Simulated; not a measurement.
# Ru2Na2O3Ga, r2SCAN: a self-consistent calculation at fixed positions

Program: an electronic-structure code (development build), plane waves with its own PAW datasets. The cell is a crystal's, with a point defect. It was generated, and needn't be a real material.

## Input

Lengths are in Å, energies in eV and positions fractional. Keys for the starting density, mixing and convergence are left out.

```yaml
crystal:
  lattice:
    - [4.718323, 2.727808, 0.01112]
    - [-1.516175, 2.629775, 0.033263]
    - [-0.048465, -1.711205, 5.677935]
  atoms:
    - { symbol: Ru, position: [0.256456, 0.74131, 0.500991] }
    - { symbol: Ru, position: [0.748647, 0.228258, 0.490938] }
    - { symbol: Na, position: [0.977284, 0.049388, 0.998783] }
    - { symbol: Na, position: [0.498563, 0.492048, 0.992285] }
    - { symbol: O, position: [0.122196, 0.337877, 0.703565] }
    - { symbol: O, position: [0.616042, 0.843587, 0.723452] }
    - { symbol: Ga, position: [0.376284, 0.137994, 0.300691] }
    - { symbol: O, position: [0.892594, 0.706762, 0.317723] }
kpoints:
  mp_grid: { grid: [4, 6, 3], shift: [0.5, 0.0, 0.5] }
magnetization:
  spin_polarized: false
scf:
  occupations: { method: fermi_dirac }
  lower_state_search: "off"
hamiltonian:
  pseudopotentials: { kind: paw }
  xc: r2scan
basis:
  ecutwfc: 500
```

## Result

- Free energy: -20248.9352 eV per cell, -2531.1169 eV per atom (its zero depends on the PAW datasets)
- Energy extrapolated to zero smearing: -20248.8412 eV per cell
- Valence electrons: 81
- k-points at the start of the run: 36
- Spin: not polarised

Electrons near each atom are the smooth valence density's integral over a sphere (radii in Å: Ru 1.40, Na 1.40, O 0.95, Ga 1.40). The spheres may overlap, only waves up to 11 Å⁻¹ are summed, and the values aren't ionic charges.

| Atom | Electrons |
|---|---|
| Ru 1 | 15.88 |
| Ru 2 | 15.53 |
| Na 3 | 8.43 |
| Na 4 | 8.59 |
| O 5 | 5.66 |
| O 6 | 5.64 |
| Ga 7 | 13.75 |
| O 8 | 5.75 |

Long-wave Fourier components of the smooth valence density, as its integral over the cell times exp(-iG·r), in electrons:

| h k l | d, Å | Re | Im |
|---|---|---|---|
| 0 0 1 | 5.695 | -19.8 | -5.50 |
| 1 0 0 | 5.385 | -4.80 | -3.67 |
| 1 0 -1 | 4.253 | 4.25 | -0.45 |
| 1 0 1 | 3.644 | -2.32 | 5.23 |
| 0 1 0 | 2.949 | 5.21 | -5.03 |
| 0 1 -1 | 2.917 | 1.04 | 3.07 |
| 0 0 2 | 2.848 | 13.3 | 6.72 |
| 1 0 -2 | 2.694 | 2.71 | 6.19 |
| 2 0 0 | 2.693 | -3.22 | 6.72 |
| 1 -1 0 | 2.626 | -1.24 | 0.29 |
| 1 1 -1 | 2.613 | -3.45 | -5.94 |
| 2 0 -1 | 2.593 | 9.11 | -1.64 |
| 1 1 0 | 2.549 | 9.42 | 1.88 |
| 1 -1 1 | 2.519 | 8.08 | 3.25 |

This state isn't known to be the ground state.
